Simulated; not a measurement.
# Cu2S2Fe2O2, r2SCAN +U: a self-consistent calculation at fixed positions

Program: an electronic-structure code (development build), plane waves with its own PAW datasets. The cell matches entry 7129253 of the Crystallography Open Database, at 0.974 times its volume per atom.

## Input

Lengths are in Å, energies in eV and positions fractional. Keys for the starting density, mixing and convergence are left out.

```yaml
crystal:
  lattice:
    - [3.78884233, 0.0, 0.0]
    - [0.0, 3.78884233, 0.0]
    - [0.0, 0.0, 8.57022474]
  atoms:
    - { symbol: Cu, position: [0.75, 0.25, 0.5], spin: 1.0 }
    - { symbol: Cu, position: [0.25, 0.75, 0.5], spin: -1.0 }
    - { symbol: S, position: [0.25, 0.25, 0.3442] }
    - { symbol: S, position: [0.75, 0.75, 0.6558] }
    - { symbol: Fe, position: [0.25, 0.75, 0.0], spin: 4.0 }
    - { symbol: Fe, position: [0.75, 0.25, 0.0], spin: -4.0 }
    - { symbol: O, position: [0.25, 0.25, 0.9256] }
    - { symbol: O, position: [0.75, 0.75, 0.0744] }
kpoints:
  mp_grid: { grid: [5, 5, 2], shift: [0.5, 0.5, 0.0] }
magnetization:
  spin_polarized: true
scf:
  occupations: { method: fermi_dirac }
hamiltonian:
  pseudopotentials: { kind: paw }
  xc: r2scan
  hubbard:
    projectors: all-electron-ortho-atomic
    sites:
      - { species: Cu, l: d, u_eff: 5.73 }
      - { species: Fe, l: d, u_eff: 3.63 }
      - { species: O, l: p, u_eff: 4.5 }
basis:
  ecutwfc: 500
```

## Result

- Free energy: -25176.1814 eV per cell, -3147.0227 eV per atom (its zero depends on the PAW datasets)
- Energy extrapolated to zero smearing: -25176.1154 eV per cell
- Valence electrons: 94
- k-points at the start of the run: 12
- Spin: collinear
- Total spin moment of the cell: about 0.0 μB

Electrons near each atom are the smooth valence density's integral over a sphere (radii in Å: Cu 1.40, S 1.32, Fe 1.40, O 0.95). The spheres may overlap, only waves up to 11 Å⁻¹ are summed, and the values aren't ionic charges. The spin moments are the program's own, from other spheres that don't overlap.

| Atom | Electrons | Spin moment, μB |
|---|---|---|
| Cu 1 | 18.89 | 0.00 |
| Cu 2 | 18.89 | 0.00 |
| S 3 | 5.30 | 0.00 |
| S 4 | 5.30 | 0.00 |
| Fe 5 | 15.63 | 3.47 |
| Fe 6 | 15.63 | -3.47 |
| O 7 | 5.84 | 0.00 |
| O 8 | 5.84 | 0.00 |

Long-wave Fourier components of the smooth valence density, as its integral over the cell times exp(-iG·r), in electrons:

| h k l | d, Å | Re | Im |
|---|---|---|---|
| 0 0 1 | 8.570 | -1.96 | 0.00 |
| 0 0 2 | 4.285 | 62.2 | 0.00 |
| 0 1 1 | 3.465 | -0.75 | 0.00 |
| 0 1 -1 | 3.465 | 0.75 | 0.00 |
| 1 0 1 | 3.465 | -0.75 | 0.00 |
| 1 0 -1 | 3.465 | 0.75 | 0.00 |
| 0 0 3 | 2.857 | -0.69 | 0.00 |
| 0 1 2 | 2.838 | 11.4 | 0.00 |
| 0 1 -2 | 2.838 | -11.4 | 0.00 |
| 1 0 2 | 2.838 | 11.4 | 0.00 |
| 1 0 -2 | 2.838 | -11.4 | 0.00 |
| 1 1 0 | 2.679 | 36.2 | 0.00 |
| 1 -1 0 | 2.679 | -36.2 | 0.00 |
| 1 1 1 | 2.557 | -11.6 | 0.00 |

This state isn't known to be the ground state.
